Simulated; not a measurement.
# Tb4Mg4, r2SCAN: a self-consistent calculation at fixed positions

Program: an electronic-structure code (development build), plane waves with its own PAW datasets. The cell is strained, with displaced atoms. It was generated, and needn't be a real material.

## Input

Lengths are in Å, energies in eV and positions fractional. Keys for the starting density, mixing and convergence are left out.

```yaml
crystal:
  lattice:
    - [7.569356, -0.042067, -0.035312]
    - [-0.042067, 7.605685, -0.029052]
    - [-0.017656, -0.014526, 3.789089]
  atoms:
    - { symbol: Tb, position: [0.232518, 0.246912, 0.445758] }
    - { symbol: Tb, position: [0.262819, 0.752814, 0.495897] }
    - { symbol: Tb, position: [0.750876, 0.277234, 0.464878] }
    - { symbol: Tb, position: [0.714787, 0.730945, 0.556434] }
    - { symbol: Mg, position: [0.010013, 0.98318, 0.065859] }
    - { symbol: Mg, position: [0.028342, 0.557791, 0.946101] }
    - { symbol: Mg, position: [0.467844, 0.043273, 0.970311] }
    - { symbol: Mg, position: [0.519794, 0.509691, 0.032402] }
kpoints:
  mp_grid: { grid: [3, 3, 5], shift: [0.5, 0.5, 0.0] }
magnetization:
  spin_polarized: true
scf:
  occupations: { method: fermi_dirac }
hamiltonian:
  pseudopotentials: { kind: paw }
  xc: r2scan
basis:
  ecutwfc: 500
```

## Result

- Free energy: -47532.7369 eV per cell, -5941.5921 eV per atom (its zero depends on the PAW datasets)
- Energy extrapolated to zero smearing: -47532.5843 eV per cell
- Valence electrons: 116
- k-points at the start of the run: 23
- Spin: collinear
- Total spin moment of the cell: about 0.0 μB

Electrons near each atom are the smooth valence density's integral over a sphere (radii in Å: Tb 1.40, Mg 1.40). The spheres may overlap, only waves up to 11 Å⁻¹ are summed, and the values aren't ionic charges. The spin moments are the program's own, from other spheres that don't overlap.

| Atom | Electrons | Spin moment, μB |
|---|---|---|
| Tb 1 | 16.70 | -6.18 |
| Tb 2 | 16.75 | -6.20 |
| Tb 3 | 16.66 | 6.19 |
| Tb 4 | 16.72 | 6.17 |
| Mg 5 | 8.94 | -0.01 |
| Mg 6 | 8.99 | -0.02 |
| Mg 7 | 8.96 | -0.01 |
| Mg 8 | 9.07 | 0.02 |

Long-wave Fourier components of the smooth valence density, as its integral over the cell times exp(-iG·r), in electrons:

| h k l | d, Å | Re | Im |
|---|---|---|---|
| 0 1 0 | 7.605 | -4.16 | 2.51 |
| 1 0 0 | 7.569 | -3.10 | -3.23 |
| 1 -1 0 | 5.395 | 1.09 | -6.29 |
| 1 1 0 | 5.335 | 1.86 | -7.77 |
| 0 2 0 | 3.803 | -24.4 | -7.38 |
| 0 0 1 | 3.789 | -21.7 | -3.80 |
| 2 0 0 | 3.784 | -21.9 | -8.97 |
| 1 -2 0 | 3.413 | 4.19 | -2.51 |
| 2 -1 0 | 3.403 | 0.59 | 3.97 |
| 0 1 -1 | 3.402 | 14.0 | 3.98 |
| 1 0 -1 | 3.401 | 6.78 | 0.05 |
| 1 2 0 | 3.383 | -1.40 | 1.39 |
| 0 1 1 | 3.381 | -7.93 | -1.28 |
| 1 0 1 | 3.375 | -3.70 | -3.50 |

This state isn't known to be the ground state. An open f shell has many self-consistent states, and a run often ends in a higher one.
